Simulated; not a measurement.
# YbNi2Au2, PBE: a self-consistent calculation at fixed positions

Program: an electronic-structure code (development build), plane waves with its own PAW datasets. The cell is a known structure type with other elements put in, then strained and with its atoms displaced. It was generated, and needn't be a real material.

## Input

Lengths are in Å, energies in eV and positions fractional. Keys for the starting density, mixing and convergence are left out.

```yaml
crystal:
  lattice:
    - [-0.117718, 4.073695, 0.019634]
    - [4.147688, -0.117718, -0.097799]
    - [2.13394, 1.954107, -5.163018]
  atoms:
    - { symbol: Yb, position: [0.026565, 0.984419, 0.002346] }
    - { symbol: Ni, position: [0.749718, 0.262843, 0.471973] }
    - { symbol: Ni, position: [0.257274, 0.752813, 0.510594] }
    - { symbol: Au, position: [0.351655, 0.345706, 0.252972] }
    - { symbol: Au, position: [0.601845, 0.628389, 0.751655] }
kpoints:
  mp_grid: { grid: [5, 5, 4], shift: [0.5, 0.5, 0.0] }
magnetization:
  spin_polarized: false
scf:
  occupations: { method: fermi_dirac, width: 0.0482 }
  lower_state_search: "off"
hamiltonian:
  pseudopotentials: { kind: paw }
  xc: pbe
basis:
  ecutwfc: 420
```

## Result

- Free energy: -51772.9836 eV per cell, -10354.5967 eV per atom (its zero depends on the PAW datasets)
- Energy extrapolated to zero smearing: -51772.9533 eV per cell
- Valence electrons: 98
- k-points at the start of the run: 51
- Spin: not polarised

Electrons near each atom are the smooth valence density's integral over a sphere (radii in Å: Yb 1.40, Ni 1.38, Au 1.40). The spheres may overlap, only waves up to 11 Å⁻¹ are summed, and the values aren't ionic charges.

| Atom | Electrons |
|---|---|
| Yb 1 | 21.99 |
| Ni 2 | 17.92 |
| Ni 3 | 17.99 |
| Au 4 | 18.26 |
| Au 5 | 18.21 |

Long-wave Fourier components of the smooth valence density, as its integral over the cell times exp(-iG·r), in electrons:

| h k l | d, Å | Re | Im |
|---|---|---|---|
| 0 0 1 | 5.120 | -11.7 | -2.06 |
| 0 1 1 | 3.901 | -5.85 | 0.07 |
| 1 0 0 | 3.791 | -1.89 | -5.93 |
| 0 1 0 | 3.777 | 0.00 | 0.44 |
| 1 0 1 | 3.771 | 3.15 | -5.78 |
| 1 -1 0 | 2.988 | 11.8 | -3.53 |
| 1 1 1 | 2.822 | 10.9 | 3.77 |
| 0 1 2 | 2.695 | 34.1 | 2.07 |
| 1 -1 -1 | 2.626 | 41.9 | -4.28 |
| 1 0 -1 | 2.624 | 26.7 | 0.23 |
| 1 0 2 | 2.605 | 22.4 | -1.84 |
| 0 1 -1 | 2.575 | 34.1 | 2.76 |
| 0 0 2 | 2.560 | 19.0 | 2.80 |
| 1 -1 1 | 2.538 | 36.4 | -2.16 |

This state isn't known to be the ground state.
